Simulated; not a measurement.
# ZnAg, LDA: a self-consistent calculation at fixed positions

Program: an electronic-structure code (development build), plane waves with its own PAW datasets. The cell matches entry 1509567 of the Crystallography Open Database, at 1.043 times its volume per atom.

## Input

Lengths are in Å, energies in eV and positions fractional. Keys for the starting density, mixing and convergence are left out.

```yaml
crystal:
  lattice:
    - [3.131441, 0.0, 0.0]
    - [0.0, 3.131441, 0.0]
    - [0.0, 0.0, 3.131441]
  atoms:
    - { symbol: Zn, position: [0.5, 0.5, 0.5] }
    - { symbol: Ag, position: [0.0, 0.0, 0.0] }
kpoints:
  mp_grid: { grid: [6, 6, 6], shift: [0.0, 0.0, 0.0] }
magnetization:
  spin_polarized: false
scf:
  occupations: { method: fermi_dirac }
  lower_state_search: "off"
hamiltonian:
  pseudopotentials: { kind: paw }
  xc: lda
basis:
  ecutwfc: 420
```

## Result

- Free energy: -10704.4599 eV per cell, -5352.2299 eV per atom (its zero depends on the PAW datasets)
- Energy extrapolated to zero smearing: -10704.4442 eV per cell
- Valence electrons: 31
- k-points at the start of the run: 20
- Spin: not polarised

Electrons near each atom are the smooth valence density's integral over a sphere (radii in Å: Zn 1.40, Ag 1.40). The spheres may overlap, only waves up to 11 Å⁻¹ are summed, and the values aren't ionic charges.

| Atom | Electrons |
|---|---|
| Zn 1 | 11.43 |
| Ag 2 | 18.19 |

Long-wave Fourier components of the smooth valence density, as its integral over the cell times exp(-iG·r), in electrons:

| h k l | d, Å | Re | Im |
|---|---|---|---|
| 0 0 1 | 3.131 | 4.37 | 0.00 |
| 0 1 0 | 3.131 | 4.37 | 0.00 |
| 1 0 0 | 3.131 | 4.37 | 0.00 |
| 0 1 1 | 2.214 | 16.3 | 0.00 |
| 0 1 -1 | 2.214 | 16.3 | 0.00 |
| 1 0 1 | 2.214 | 16.3 | 0.00 |
| 1 0 -1 | 2.214 | 16.3 | 0.00 |
| 1 1 0 | 2.214 | 16.3 | 0.00 |
| 1 -1 0 | 2.214 | 16.3 | 0.00 |
| 1 1 1 | 1.808 | 1.32 | 0.00 |
| 1 1 -1 | 1.808 | 1.32 | 0.00 |
| 1 -1 1 | 1.808 | 1.32 | 0.00 |
| 1 -1 -1 | 1.808 | 1.32 | 0.00 |
| 0 0 2 | 1.566 | 10.6 | 0.00 |

This state isn't known to be the ground state.
